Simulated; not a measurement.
# Sr7F16, r2SCAN: a self-consistent calculation at fixed positions

Program: an electronic-structure code (development build), plane waves with its own PAW datasets. The cell is a crystal's, with a point defect. It was generated, and needn't be a real material.

## Input

Lengths are in Å, energies in eV and positions fractional. Keys for the starting density, mixing and convergence are left out.

```yaml
crystal:
  lattice:
    - [0.0, 5.8659001, 5.8659001]
    - [5.8659001, 0.0, 5.8659001]
    - [5.8659001, 5.8659001, 0.0]
  atoms:
    - { symbol: Sr, position: [0.0, 0.0, 0.5] }
    - { symbol: Sr, position: [0.0, 0.5, 0.0] }
    - { symbol: Sr, position: [0.0, 0.5, 0.5] }
    - { symbol: Sr, position: [0.5, 0.0, 0.0] }
    - { symbol: Sr, position: [0.5, 0.0, 0.5] }
    - { symbol: Sr, position: [0.5, 0.5, 0.0] }
    - { symbol: Sr, position: [0.5, 0.5, 0.5] }
    - { symbol: F, position: [0.125, 0.125, 0.125], spin: 0.125 }
    - { symbol: F, position: [0.125, 0.125, 0.625], spin: 0.125 }
    - { symbol: F, position: [0.125, 0.625, 0.125], spin: 0.125 }
    - { symbol: F, position: [0.125, 0.625, 0.625] }
    - { symbol: F, position: [0.625, 0.125, 0.125], spin: 0.125 }
    - { symbol: F, position: [0.625, 0.125, 0.625] }
    - { symbol: F, position: [0.625, 0.625, 0.125] }
    - { symbol: F, position: [0.625, 0.625, 0.625] }
    - { symbol: F, position: [0.375, 0.375, 0.375] }
    - { symbol: F, position: [0.375, 0.375, 0.875] }
    - { symbol: F, position: [0.375, 0.875, 0.375] }
    - { symbol: F, position: [0.375, 0.875, 0.875], spin: 0.125 }
    - { symbol: F, position: [0.875, 0.375, 0.375] }
    - { symbol: F, position: [0.875, 0.375, 0.875], spin: 0.125 }
    - { symbol: F, position: [0.875, 0.875, 0.375], spin: 0.125 }
    - { symbol: F, position: [0.875, 0.875, 0.875], spin: 0.125 }
kpoints:
  mp_grid: { grid: [3, 3, 3], shift: [0.0, 0.0, 0.0] }
magnetization:
  spin_polarized: true
scf:
  occupations: { method: fermi_dirac, width: 0.0218 }
hamiltonian:
  pseudopotentials: { kind: paw }
  xc: r2scan
basis:
  ecutwfc: 500
total_charge: -1
```

## Result

- Free energy: -37880.1117 eV per cell, -1646.9614 eV per atom (its zero depends on the PAW datasets)
- Energy extrapolated to zero smearing: -37880.0982 eV per cell
- Valence electrons: 183
- k-points at the start of the run: 4
- Spin: collinear
- Total spin moment of the cell: about 1.0 μB

Electrons near each atom are the smooth valence density's integral over a sphere (radii in Å: Sr 1.40, F 0.96). The spheres may overlap, only waves up to 11 Å⁻¹ are summed, and the values aren't ionic charges. The spin moments are the program's own, from other spheres that don't overlap.

| Atom | Electrons | Spin moment, μB |
|---|---|---|
| Sr 1 | 8.03 | 0.00 |
| Sr 2 | 8.03 | 0.00 |
| Sr 3 | 8.03 | 0.00 |
| Sr 4 | 8.03 | 0.00 |
| Sr 5 | 8.03 | 0.00 |
| Sr 6 | 8.03 | 0.00 |
| Sr 7 | 8.03 | 0.00 |
| F 8 | 6.68 | 0.12 |
| F 9 | 6.68 | 0.12 |
| F 10 | 6.68 | 0.12 |
| F 11 | 6.75 | 0.01 |
| F 12 | 6.68 | 0.12 |
| F 13 | 6.75 | 0.01 |
| F 14 | 6.75 | 0.01 |
| F 15 | 6.75 | 0.01 |
| F 16 | 6.75 | 0.01 |
| F 17 | 6.75 | 0.01 |
| F 18 | 6.75 | 0.01 |
| F 19 | 6.68 | 0.12 |
| F 20 | 6.75 | 0.01 |
| F 21 | 6.68 | 0.12 |
| F 22 | 6.68 | 0.12 |
| F 23 | 6.68 | 0.12 |

Long-wave Fourier components of the smooth valence density, as its integral over the cell times exp(-iG·r), in electrons:

| h k l | d, Å | Re | Im |
|---|---|---|---|
| 0 1 0 | 6.773 | -7.93 | 0.00 |
| 1 0 0 | 6.773 | -7.93 | 0.00 |
| 0 0 1 | 6.773 | -7.93 | 0.00 |
| 1 1 1 | 6.773 | -7.93 | 0.00 |
| 0 1 1 | 5.866 | -7.54 | 0.00 |
| 1 0 1 | 5.866 | -7.54 | 0.00 |
| 1 1 0 | 5.866 | -7.54 | 0.00 |
| 1 -1 0 | 4.148 | -6.24 | 0.00 |
| 0 1 -1 | 4.148 | -6.24 | 0.00 |
| 1 0 -1 | 4.148 | -6.24 | 0.00 |
| 1 2 1 | 4.148 | -6.24 | 0.00 |
| 2 1 1 | 4.148 | -6.24 | 0.00 |
| 1 1 2 | 4.148 | -6.24 | 0.00 |
| 1 -1 1 | 3.537 | -5.46 | 0.00 |

This state isn't known to be the ground state.
